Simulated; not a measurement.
# HgLa, PBE: a self-consistent calculation at fixed positions

Program: an electronic-structure code (development build), plane waves with its own PAW datasets. The cell is a known structure type with other elements put in, at an estimated volume. It was generated, and needn't be a real material.

## Input

Lengths are in Å, energies in eV and positions fractional. Keys for the starting density, mixing and convergence are left out.

```yaml
crystal:
  lattice:
    - [3.926954, 0.0, 0.0]
    - [0.0, 3.926954, 0.0]
    - [0.0, 0.0, 3.926954]
  atoms:
    - { symbol: Hg, position: [0.0, 0.0, 0.0] }
    - { symbol: La, position: [0.5, 0.5, 0.5] }
kpoints:
  mp_grid: { grid: [5, 5, 5], shift: [0.0, 0.0, 0.0] }
magnetization:
  spin_polarized: false
scf:
  occupations: { method: fermi_dirac, width: 0.0822 }
  lower_state_search: "off"
hamiltonian:
  pseudopotentials: { kind: paw }
  xc: pbe
basis:
  ecutwfc: 420
```

## Result

- Free energy: -20064.5924 eV per cell, -10032.2962 eV per atom (its zero depends on the PAW datasets)
- Energy extrapolated to zero smearing: -20064.5699 eV per cell
- Valence electrons: 31
- k-points at the start of the run: 10
- Spin: not polarised

Electrons near each atom are the smooth valence density's integral over a sphere (radii in Å: Hg 1.40, La 1.40). The spheres may overlap, only waves up to 11 Å⁻¹ are summed, and the values aren't ionic charges.

| Atom | Electrons |
|---|---|
| Hg 1 | 18.63 |
| La 2 | 8.17 |

Long-wave Fourier components of the smooth valence density, as its integral over the cell times exp(-iG·r), in electrons:

| h k l | d, Å | Re | Im |
|---|---|---|---|
| 0 0 1 | 3.927 | 9.27 | 0.00 |
| 0 1 0 | 3.927 | 9.27 | 0.00 |
| 1 0 0 | 3.927 | 9.27 | 0.00 |
| 0 1 1 | 2.777 | 15.1 | 0.00 |
| 0 1 -1 | 2.777 | 15.1 | 0.00 |
| 1 0 1 | 2.777 | 15.1 | 0.00 |
| 1 0 -1 | 2.777 | 15.1 | 0.00 |
| 1 1 0 | 2.777 | 15.1 | 0.00 |
| 1 -1 0 | 2.777 | 15.1 | 0.00 |
| 1 1 1 | 2.267 | 6.97 | 0.00 |
| 1 1 -1 | 2.267 | 6.97 | 0.00 |
| 1 -1 1 | 2.267 | 6.97 | 0.00 |
| 1 -1 -1 | 2.267 | 6.97 | 0.00 |
| 0 0 2 | 1.964 | 8.80 | 0.00 |

This state isn't known to be the ground state.
